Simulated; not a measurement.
# Pu2O4, PBEsol: a self-consistent calculation at fixed positions

Program: an electronic-structure code (development build), plane waves with its own PAW datasets. The cell is a known structure type with other elements put in, at an estimated volume. It was generated, and needn't be a real material.

## Input

Lengths are in Å, energies in eV and positions fractional. Keys for the starting density, mixing and convergence are left out.

```yaml
crystal:
  lattice:
    - [2.74377846, 2.74377846, 0.0]
    - [-2.74377846, 2.74377846, 0.0]
    - [0.0, 0.0, 5.48755691]
  atoms:
    - { symbol: Pu, position: [0.0, 0.0, 0.0], spin: 4.0 }
    - { symbol: Pu, position: [0.5, 0.5, 0.5], spin: 4.0 }
    - { symbol: O, position: [0.5, 0.0, 0.25] }
    - { symbol: O, position: [0.0, 0.5, 0.75] }
    - { symbol: O, position: [0.5, 0.0, 0.75] }
    - { symbol: O, position: [0.0, 0.5, 0.25] }
kpoints:
  mp_grid: { grid: [5, 5, 4], shift: [0.5, 0.5, 0.0] }
magnetization:
  spin_polarized: true
scf:
  occupations: { method: fermi_dirac, width: 0.0211 }
hamiltonian:
  pseudopotentials: { kind: paw }
  xc: pbesol
basis:
  ecutwfc: 420
```

## Result

- Free energy: -32011.0904 eV per cell, -5335.1817 eV per atom (its zero depends on the PAW datasets)
- Energy extrapolated to zero smearing: -32011.0858 eV per cell
- Valence electrons: 56
- k-points at the start of the run: 18
- Spin: collinear
- Total spin moment of the cell: about 8.0 μB

Electrons near each atom are the smooth valence density's integral over a sphere (radii in Å: Pu 1.40, O 0.95). The spheres may overlap, only waves up to 11 Å⁻¹ are summed, and the values aren't ionic charges. The spin moments are the program's own, from other spheres that don't overlap.

| Atom | Electrons | Spin moment, μB |
|---|---|---|
| Pu 1 | 13.23 | 3.82 |
| Pu 2 | 13.23 | 3.82 |
| O 3 | 5.64 | -0.15 |
| O 4 | 5.64 | -0.15 |
| O 5 | 5.64 | -0.15 |
| O 6 | 5.64 | -0.15 |

Long-wave Fourier components of the smooth valence density, as the integral over the cell of the density times exp(-iG·r), in electrons:

| h k l | d, Å | Re | Im |
|---|---|---|---|
| 0 1 1 | 3.168 | 15.9 | 0.00 |
| 0 1 -1 | 3.168 | 15.9 | 0.00 |
| 1 0 1 | 3.168 | 15.9 | 0.00 |
| 1 0 -1 | 3.168 | 15.9 | 0.00 |
| 1 1 0 | 2.744 | -3.86 | 0.00 |
| 1 -1 0 | 2.744 | -3.86 | 0.00 |
| 0 0 2 | 2.744 | -3.86 | 0.00 |
| 0 2 0 | 1.940 | 17.8 | 0.00 |
| 2 0 0 | 1.940 | 17.8 | 0.00 |
| 1 1 2 | 1.940 | 17.8 | 0.00 |
| 1 1 -2 | 1.940 | 17.8 | 0.00 |
| 1 -1 2 | 1.940 | 17.8 | 0.00 |
| 1 -1 -2 | 1.940 | 17.8 | 0.00 |
| 1 2 1 | 1.655 | 3.62 | 0.00 |

This state isn't known to be the ground state. An open f shell has many self-consistent states, and a run often ends in a higher one.
